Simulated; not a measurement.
# IrAs, r2SCAN: a self-consistent calculation at fixed positions

Program: an electronic-structure code (development build), plane waves with its own PAW datasets. The cell is a known structure type with other elements put in, then strained and with its atoms displaced. It was generated, and needn't be a real material.

## Input

Lengths are in Å, energies in eV and positions fractional. Keys for the starting density, mixing and convergence are left out.

```yaml
crystal:
  lattice:
    - [-0.010454, 2.539453, 2.592069]
    - [2.582864, -0.021956, 2.603572]
    - [2.576756, 2.544848, -0.015848]
  atoms:
    - { symbol: Ir, position: [0.007578, 0.002339, 0.005119] }
    - { symbol: As, position: [0.476435, 0.475374, 0.553806] }
kpoints:
  mp_grid: { grid: [6, 6, 6], shift: [0.0, 0.0, 0.0] }
magnetization:
  spin_polarized: false
scf:
  occupations: { method: gaussian, width: 0.026 }
  lower_state_search: "off"
hamiltonian:
  pseudopotentials: { kind: paw }
  xc: r2scan
basis:
  ecutwfc: 500
```

## Result

- Free energy: -16812.8549 eV per cell, -8406.4274 eV per atom (its zero depends on the PAW datasets)
- Energy extrapolated to zero smearing: -16812.8548 eV per cell
- Valence electrons: 32
- k-points at the start of the run: 112
- Spin: not polarised

Electrons near each atom are the smooth valence density's integral over a sphere (radii in Å: Ir 1.40, As 1.40). The spheres may overlap, only waves up to 11 Å⁻¹ are summed, and the values aren't ionic charges.

| Atom | Electrons |
|---|---|
| Ir 1 | 16.07 |
| As 2 | 14.32 |

Long-wave Fourier components of the smooth valence density, as its integral over the cell times exp(-iG·r), in electrons:

| h k l | d, Å | Re | Im |
|---|---|---|---|
| 0 1 0 | 2.996 | 0.11 | -1.73 |
| 0 0 1 | 2.986 | 0.54 | 3.07 |
| 1 0 0 | 2.978 | 0.07 | -1.99 |
| 1 1 1 | 2.962 | -0.08 | -0.59 |
| 1 1 0 | 2.606 | 17.1 | 2.13 |
| 0 1 1 | 2.585 | 17.3 | -2.02 |
| 1 0 1 | 2.553 | 17.0 | -2.33 |
| 1 0 -1 | 1.837 | 10.6 | 2.95 |
| 1 2 1 | 1.833 | 11.3 | 0.24 |
| 0 1 -1 | 1.833 | 10.5 | 3.14 |
| 1 -1 0 | 1.822 | 11.2 | -0.20 |
| 2 1 1 | 1.814 | 11.1 | 0.05 |
| 1 1 2 | 1.811 | 10.6 | -2.92 |
| 1 2 0 | 1.572 | -1.58 | -2.58 |

This state isn't known to be the ground state.
